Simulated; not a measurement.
# S5In2Zn2, a composed functional: a self-consistent calculation at fixed positions

Program: an electronic-structure code (development build), plane waves with its own PAW datasets. The cell is a slab in vacuum. It was generated, and needn't be a real material.

## Input

Lengths are in Å, energies in eV and positions fractional. Keys for the starting density, mixing and convergence are left out.

```yaml
crystal:
  lattice:
    - [3.748562, 0.0, 0.0]
    - [-0.141199, 15.197309, 0.0]
    - [0.0, 0.0, 19.47813876]
  atoms:
    - { symbol: S, position: [0.79188, 0.825713, 0.49183236] }
    - { symbol: S, position: [0.823925, 0.419933, 0.53382627] }
    - { symbol: S, position: [0.798238, 0.235873, 0.43638666] }
    - { symbol: S, position: [0.311065, 0.026388, 0.52472582] }
    - { symbol: S, position: [0.291965, 0.629018, 0.56361334] }
    - { symbol: In, position: [0.34355, 0.327869, 0.48973258] }
    - { symbol: In, position: [0.325533, 0.779376, 0.54167823] }
    - { symbol: Zn, position: [0.836277, 0.0737, 0.45485196] }
    - { symbol: Zn, position: [0.782925, 0.572927, 0.52662701] }
kpoints:
  mp_grid: { grid: [5, 2, 1], shift: [0.0, 0.0, 0.0] }
magnetization:
  spin_polarized: false
scf:
  occupations: { method: gaussian, width: 0.0515 }
  lower_state_search: "off"
hamiltonian:
  pseudopotentials: { kind: paw }
  xc: { exchange: r2scan, correlation: pbe }
efield:
  axis: 3
  dipole_correction: true
  amplitude: 0.128
basis:
  ecutwfc: 500
```

## Result

- Free energy: -22404.1608 eV per cell, -2489.3512 eV per atom (its zero depends on the PAW datasets)
- Energy extrapolated to zero smearing: -22404.1608 eV per cell
- Valence electrons: 80
- k-points at the start of the run: 6
- Spin: not polarised

Electrons near each atom are the smooth valence density's integral over a sphere (radii in Å: S 1.32, In 1.40, Zn 1.40). The spheres may overlap, only waves up to 11 Å⁻¹ are summed, and the values aren't ionic charges.

| Atom | Electrons |
|---|---|
| S 1 | 5.59 |
| S 2 | 5.41 |
| S 3 | 5.32 |
| S 4 | 5.21 |
| S 5 | 5.61 |
| In 6 | 11.37 |
| In 7 | 11.82 |
| Zn 8 | 11.01 |
| Zn 9 | 11.49 |

Long-wave Fourier components of the smooth valence density, as its integral over the cell times exp(-iG·r), in electrons:

| h k l | d, Å | Re | Im |
|---|---|---|---|
| 0 0 1 | 19.478 | -76.5 | 2.96 |
| 0 1 0 | 15.197 | -3.60 | 0.87 |
| 0 1 1 | 11.982 | -5.41 | -6.57 |
| 0 1 -1 | 11.982 | 12.5 | 4.87 |
| 0 0 2 | 9.739 | 66.8 | -5.52 |
| 0 1 2 | 8.200 | 12.8 | 11.2 |
| 0 1 -2 | 8.200 | -19.6 | -9.75 |
| 0 2 0 | 7.599 | -4.36 | -3.15 |
| 0 2 1 | 7.079 | 3.81 | 3.09 |
| 0 2 -1 | 7.079 | 3.99 | 1.84 |
| 0 0 3 | 6.493 | -53.1 | 7.37 |
| 0 2 2 | 5.991 | -2.43 | -1.53 |
| 0 2 -2 | 5.991 | -3.00 | 0.29 |
| 0 1 3 | 5.971 | -17.3 | -14.2 |

This state isn't known to be the ground state.
